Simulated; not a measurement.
# Nd2Bi4O8Br2, a composed functional: a self-consistent calculation at fixed positions

Program: an electronic-structure code (development build), plane waves with its own PAW datasets. The cell is a slab in vacuum. It was generated, and needn't be a real material.

## Input

Lengths are in Å, energies in eV and positions fractional. Keys for the starting density, mixing and convergence are left out.

```yaml
crystal:
  lattice:
    - [10.069629, 0.0, 0.0]
    - [0.046584, -4.062464, 0.0]
    - [0.0, 0.0, 17.868208]
  atoms:
    - { symbol: Nd, position: [0.044311, 0.990991, 0.060116] }
    - { symbol: Nd, position: [0.222477, 0.969715, 0.252348] }
    - { symbol: Bi, position: [0.366795, 0.491605, 0.104901] }
    - { symbol: Bi, position: [0.528259, 0.46429, 0.301487] }
    - { symbol: Bi, position: [0.721003, 0.4999, 0.020498] }
    - { symbol: Bi, position: [0.895754, 0.454976, 0.212468] }
    - { symbol: O, position: [0.174656, 0.512917, 0.022517] }
    - { symbol: O, position: [0.354712, 0.472463, 0.224571] }
    - { symbol: O, position: [0.257787, 0.003976, 0.125723] }
    - { symbol: O, position: [0.444331, 0.975209, 0.330102] }
    - { symbol: O, position: [0.914709, 0.475627, 0.097301] }
    - { symbol: O, position: [0.09287, 0.478314, 0.287471] }
    - { symbol: O, position: [0.998999, 0.983486, 0.190776] }
    - { symbol: O, position: [0.165347, 0.972792, 0.390847] }
    - { symbol: Br, position: [0.634857, 0.988271, 0.156763] }
    - { symbol: Br, position: [0.806537, 0.969245, 0.355409] }
kpoints:
  mp_grid: { grid: [2, 5, 1], shift: [0.5, 0.5, 0.0] }
magnetization:
  spin_polarized: false
scf:
  occupations: { method: gaussian, width: 0.0376 }
  lower_state_search: "off"
hamiltonian:
  pseudopotentials: { kind: paw }
  xc: { exchange: slater, correlation: pbe }
basis:
  ecutwfc: 420
```

## Result

- Free energy: -71782.0828 eV per cell, -4486.3802 eV per atom (its zero depends on the PAW datasets)
- Energy extrapolated to zero smearing: -71782.0457 eV per cell
- Valence electrons: 150
- k-points at the start of the run: 5
- Spin: not polarised

Electrons near each atom are the smooth valence density's integral over a sphere (radii in Å: Nd 1.40, Bi 1.40, O 0.95, Br 1.40). The spheres may overlap, only waves up to 11 Å⁻¹ are summed, and the values aren't ionic charges.

| Atom | Electrons |
|---|---|
| Nd 1 | 11.43 |
| Nd 2 | 11.43 |
| Bi 3 | 12.67 |
| Bi 4 | 12.60 |
| Bi 5 | 12.62 |
| Bi 6 | 12.74 |
| O 7 | 5.44 |
| O 8 | 5.61 |
| O 9 | 5.57 |
| O 10 | 5.47 |
| O 11 | 5.59 |
| O 12 | 5.37 |
| O 13 | 5.56 |
| O 14 | 5.15 |
| Br 15 | 5.94 |
| Br 16 | 5.88 |

Long-wave Fourier components of the smooth valence density, as its integral over the cell times exp(-iG·r), in electrons:

| h k l | d, Å | Re | Im |
|---|---|---|---|
| 0 0 1 | 17.868 | 45.8 | -103 |
| 1 0 0 | 10.069 | 10.4 | -14.0 |
| 0 0 2 | 8.934 | -23.2 | -28.0 |
| 1 0 1 | 8.772 | -2.95 | -3.09 |
| 1 0 -1 | 8.772 | 26.6 | 4.17 |
| 1 0 2 | 6.683 | 1.52 | -2.21 |
| 1 0 -2 | 6.683 | 11.0 | 22.8 |
| 0 0 3 | 5.956 | 17.5 | -6.66 |
| 1 0 3 | 5.126 | -8.67 | 0.67 |
| 1 0 -3 | 5.126 | -6.97 | 8.97 |
| 2 0 0 | 5.035 | -2.28 | 3.62 |
| 2 0 1 | 4.846 | 1.37 | -3.08 |
| 2 0 -1 | 4.846 | -16.8 | 8.72 |
| 0 0 4 | 4.467 | 7.76 | -25.9 |

This state isn't known to be the ground state.
